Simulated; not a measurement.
# Cu2N2, PBE: a self-consistent calculation at fixed positions

Program: an electronic-structure code (development build), plane waves with its own PAW datasets. The cell is a known structure type with other elements put in, at an estimated volume. It was generated, and needn't be a real material.

## Input

Lengths are in Å, energies in eV and positions fractional. Keys for the starting density, mixing and convergence are left out.

```yaml
crystal:
  lattice:
    - [2.05334903, 2.05334903, 0.0]
    - [-2.05334903, 2.05334903, 0.0]
    - [0.0, 0.0, 4.10669805]
  atoms:
    - { symbol: Cu, position: [0.0, 0.0, 0.0], spin: 2.0 }
    - { symbol: Cu, position: [0.5, 0.5, 0.5], spin: 2.0 }
    - { symbol: "N", position: [0.0, 0.0, 0.5] }
    - { symbol: "N", position: [0.5, 0.5, 0.0] }
kpoints:
  mp_grid: { grid: [6, 6, 5], shift: [0.5, 0.5, 0.5] }
magnetization:
  spin_polarized: true
scf:
  occupations: { method: fermi_dirac, width: 0.0172 }
hamiltonian:
  pseudopotentials: { kind: paw }
  xc: pbe
basis:
  ecutwfc: 420
```

## Result

- Free energy: -14014.0893 eV per cell, -3503.5223 eV per atom (its zero depends on the PAW datasets)
- Energy extrapolated to zero smearing: -14014.0876 eV per cell
- Valence electrons: 48
- k-points at the start of the run: 18
- Spin: collinear
- Total spin moment of the cell: about 0.1 μB

Electrons near each atom are the smooth valence density's integral over a sphere (radii in Å: Cu 1.40, N 1.02). The spheres may overlap, only waves up to 11 Å⁻¹ are summed, and the values aren't ionic charges. The spin moments are the program's own, from other spheres that don't overlap.

| Atom | Electrons | Spin moment, μB |
|---|---|---|
| Cu 1 | 19.24 | 0.02 |
| Cu 2 | 19.24 | 0.02 |
| N 3 | 4.85 | 0.04 |
| N 4 | 4.85 | 0.04 |

Long-wave Fourier components of the smooth valence density, as its integral over the cell times exp(-iG·r), in electrons:

| h k l | d, Å | Re | Im |
|---|---|---|---|
| 0 1 1 | 2.371 | 20.3 | 0.00 |
| 0 1 -1 | 2.371 | 20.3 | 0.00 |
| 1 0 1 | 2.371 | 20.3 | 0.00 |
| 1 0 -1 | 2.371 | 20.3 | 0.00 |
| 1 1 0 | 2.053 | 27.4 | 0.00 |
| 1 -1 0 | 2.053 | 27.4 | 0.00 |
| 0 0 2 | 2.053 | 27.4 | 0.00 |
| 0 2 0 | 1.452 | 18.3 | 0.00 |
| 2 0 0 | 1.452 | 18.3 | 0.00 |
| 1 1 2 | 1.452 | 18.3 | 0.00 |
| 1 1 -2 | 1.452 | 18.3 | 0.00 |
| 1 -1 2 | 1.452 | 18.3 | 0.00 |
| 1 -1 -2 | 1.452 | 18.3 | 0.00 |
| 1 2 1 | 1.238 | 12.1 | 0.00 |

This state isn't known to be the ground state.
